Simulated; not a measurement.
# Ni2MgSn, r2SCAN: a self-consistent calculation at fixed positions

Program: an electronic-structure code (development build), plane waves with its own PAW datasets. The cell is a crystal's, with a point defect. It was generated, and needn't be a real material.

## Input

Lengths are in Å, energies in eV and positions fractional. Keys for the starting density, mixing and convergence are left out.

```yaml
crystal:
  lattice:
    - [3.957153, -0.000757, 0.052967]
    - [-0.000757, 3.967799, -0.073823]
    - [0.052967, -0.073823, 3.93101]
  atoms:
    - { symbol: Ni, position: [0.973102, 0.511861, 0.514667] }
    - { symbol: Ni, position: [0.524135, 0.983171, 0.501464] }
    - { symbol: Mg, position: [0.492956, 0.50316, 0.030806] }
    - { symbol: Sn, position: [0.98175, 0.029591, 0.985315] }
kpoints:
  mp_grid: { grid: [5, 5, 5], shift: [0.5, 0.0, 0.5] }
magnetization:
  spin_polarized: false
scf:
  occupations: { method: fermi_dirac }
  lower_state_search: "off"
hamiltonian:
  pseudopotentials: { kind: paw }
  xc: r2scan
basis:
  ecutwfc: 500
```

## Result

- Free energy: -19655.8044 eV per cell, -4913.9511 eV per atom (its zero depends on the PAW datasets)
- Energy extrapolated to zero smearing: -19655.7650 eV per cell
- Valence electrons: 60
- k-points at the start of the run: 63
- Spin: not polarised

Electrons near each atom are the smooth valence density's integral over a sphere (radii in Å: Ni 1.38, Mg 1.40, Sn 1.40). The spheres may overlap, only waves up to 11 Å⁻¹ are summed, and the values aren't ionic charges.

| Atom | Electrons |
|---|---|
| Ni 1 | 17.55 |
| Ni 2 | 17.55 |
| Mg 3 | 9.19 |
| Sn 4 | 12.42 |

Long-wave Fourier components of the smooth valence density, as the integral over the cell of the density times exp(-iG·r), in electrons:

| h k l | d, Å | Re | Im |
|---|---|---|---|
| 0 1 0 | 3.966 | 1.77 | 1.06 |
| 1 0 0 | 3.956 | 1.88 | 5.68 |
| 0 0 1 | 3.928 | -12.7 | 0.93 |
| 0 1 -1 | 2.844 | 0.77 | -4.63 |
| 1 0 1 | 2.825 | 0.64 | -0.53 |
| 1 1 0 | 2.801 | -11.7 | -1.03 |
| 1 -1 0 | 2.800 | -11.3 | 2.90 |
| 1 0 -1 | 2.751 | 1.25 | -6.69 |
| 0 1 1 | 2.740 | 0.73 | -2.70 |
| 1 -1 1 | 2.331 | 35.0 | 0.27 |
| 1 1 -1 | 2.289 | 35.1 | 2.06 |
| 1 1 1 | 2.273 | 35.3 | -1.54 |
| 1 -1 -1 | 2.233 | 33.6 | 3.75 |
| 0 2 0 | 1.983 | 31.0 | -1.45 |

This state isn't known to be the ground state. Spin polarisation was switched off, and a magnetic state may lie much lower.
